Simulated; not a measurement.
# Pr2Ir4, r2SCAN: a self-consistent calculation at fixed positions

Program: an electronic-structure code (development build), plane waves with its own PAW datasets. The cell is strained, with displaced atoms. It was generated, and needn't be a real material.

## Input

Lengths are in Å, energies in eV and positions fractional. Keys for the starting density, mixing and convergence are left out.

```yaml
crystal:
  lattice:
    - [-0.023404, 3.86111, 3.837826]
    - [3.818167, -0.013444, 3.827865]
    - [3.820384, 3.853366, -0.015661]
  atoms:
    - { symbol: Pr, position: [0.991317, 0.957115, 0.024947] }
    - { symbol: Pr, position: [0.228046, 0.200153, 0.297126] }
    - { symbol: Ir, position: [0.605628, 0.616114, 0.635168] }
    - { symbol: Ir, position: [0.129475, 0.639515, 0.627356] }
    - { symbol: Ir, position: [0.6626, 0.556182, 0.115797] }
    - { symbol: Ir, position: [0.649912, 0.095984, 0.627617] }
kpoints:
  mp_grid: { grid: [4, 4, 4], shift: [0.0, 0.5, 0.0] }
magnetization:
  spin_polarized: true
scf:
  occupations: { method: cold, width: 0.0156 }
hamiltonian:
  pseudopotentials: { kind: paw }
  xc: r2scan
basis:
  ecutwfc: 500
```

## Result

- Free energy: -61696.5800 eV per cell, -10282.7633 eV per atom (its zero depends on the PAW datasets)
- Energy extrapolated to zero smearing: -61696.5800 eV per cell
- Valence electrons: 94
- k-points at the start of the run: 32
- Spin: collinear
- Total spin moment of the cell: about 4.1 μB

Electrons near each atom are the smooth valence density's integral over a sphere (radii in Å: Pr 1.40, Ir 1.40). The spheres may overlap, only waves up to 11 Å⁻¹ are summed, and the values aren't ionic charges. The spin moments are the program's own, from other spheres that don't overlap.

| Atom | Electrons | Spin moment, μB |
|---|---|---|
| Pr 1 | 10.56 | 2.06 |
| Pr 2 | 10.58 | 2.03 |
| Ir 3 | 16.12 | -0.11 |
| Ir 4 | 16.18 | -0.11 |
| Ir 5 | 16.09 | -0.09 |
| Ir 6 | 16.13 | -0.08 |

Long-wave Fourier components of the smooth valence density, as the integral over the cell of the density times exp(-iG·r), in electrons:

| h k l | d, Å | Re | Im |
|---|---|---|---|
| 1 0 0 | 4.456 | -6.27 | 12.5 |
| 0 0 1 | 4.444 | -11.3 | 10.6 |
| 0 1 0 | 4.440 | -8.92 | 10.2 |
| 1 1 1 | 4.420 | -11.1 | -8.59 |
| 1 0 1 | 3.864 | 1.36 | 0.42 |
| 1 1 0 | 3.841 | 6.06 | -0.56 |
| 0 1 1 | 3.831 | -9.21 | -0.82 |
| 1 -1 0 | 2.728 | 7.89 | -4.43 |
| 0 1 -1 | 2.726 | 8.89 | 0.01 |
| 2 1 1 | 2.722 | 9.43 | 0.65 |
| 1 0 -1 | 2.721 | 9.07 | 6.22 |
| 1 1 2 | 2.713 | 9.71 | -5.27 |
| 1 2 1 | 2.703 | 6.45 | 4.61 |
| 2 0 1 | 2.331 | 13.2 | 14.9 |

This state isn't known to be the ground state. An open f shell has many self-consistent states, and a run often ends in a higher one.
